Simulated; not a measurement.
# Na2N2O6, a composed functional: a self-consistent calculation at fixed positions

Program: an electronic-structure code (development build), plane waves with its own PAW datasets. The cell is strained, with displaced atoms. It was generated, and needn't be a real material.

## Input

Lengths are in Å, energies in eV and positions fractional. Keys for the starting density, mixing and convergence are left out.

```yaml
crystal:
  lattice:
    - [5.159585, -0.056113, -0.044179]
    - [-2.628388, 4.315217, -0.059703]
    - [-2.644846, 1.352664, 5.562724]
  atoms:
    - { symbol: Na, position: [0.004046, 0.994045, 0.016903] }
    - { symbol: Na, position: [0.518631, 0.472004, 0.50731] }
    - { symbol: "N", position: [0.275333, 0.782399, 0.750996] }
    - { symbol: "N", position: [0.756211, 0.254192, 0.244173] }
    - { symbol: O, position: [0.49699, 0.762417, 0.754595] }
    - { symbol: O, position: [0.268402, 0.013829, 0.767595] }
    - { symbol: O, position: [0.000777, 0.48689, 0.769494] }
    - { symbol: O, position: [0.512244, 0.242377, 0.258136] }
    - { symbol: O, position: [0.759383, 0.010642, 0.254187] }
    - { symbol: O, position: [0.99733, 0.469344, 0.246276] }
kpoints:
  mp_grid: { grid: [4, 4, 3], shift: [0.5, 0.0, 0.5] }
magnetization:
  spin_polarized: false
scf:
  occupations: { method: fermi_dirac }
  lower_state_search: "off"
hamiltonian:
  pseudopotentials: { kind: paw }
  xc: { exchange: slater, correlation: pbe }
basis:
  ecutwfc: 420
```

## Result

- Free energy: -6923.1399 eV per cell, -692.3140 eV per atom (its zero depends on the PAW datasets)
- Energy extrapolated to zero smearing: -6923.1399 eV per cell
- Valence electrons: 64
- k-points at the start of the run: 24
- Spin: not polarised

Electrons near each atom are the smooth valence density's integral over a sphere (radii in Å: Na 1.40, N 1.02, O 0.95). The spheres may overlap, only waves up to 11 Å⁻¹ are summed, and the values aren't ionic charges.

| Atom | Electrons |
|---|---|
| Na 1 | 8.39 |
| Na 2 | 8.39 |
| N 3 | 6.59 |
| N 4 | 7.33 |
| O 5 | 6.07 |
| O 6 | 5.97 |
| O 7 | 5.67 |
| O 8 | 5.94 |
| O 9 | 6.07 |
| O 10 | 6.25 |

Long-wave Fourier components of the smooth valence density, as its integral over the cell times exp(-iG·r), in electrons:

| h k l | d, Å | Re | Im |
|---|---|---|---|
| 0 0 1 | 5.564 | 1.30 | -0.57 |
| 1 -1 -1 | 4.308 | -1.40 | 2.00 |
| 1 0 0 | 4.197 | -0.59 | 1.14 |
| 0 1 0 | 4.188 | 1.41 | -3.35 |
| 1 -1 0 | 3.943 | -3.95 | -1.35 |
| 1 0 -1 | 3.932 | -2.08 | 0.92 |
| 0 1 1 | 3.754 | -2.88 | 1.35 |
| 0 1 -1 | 3.048 | 27.8 | 1.93 |
| 1 -1 -2 | 3.042 | 27.9 | -0.73 |
| 1 0 1 | 2.969 | 28.6 | -3.83 |
| 0 0 2 | 2.782 | -17.6 | 0.47 |
| 1 0 -2 | 2.700 | -0.37 | 0.86 |
| 1 -1 1 | 2.679 | 0.16 | 0.94 |
| 0 1 2 | 2.586 | -1.02 | 0.44 |

This state isn't known to be the ground state.
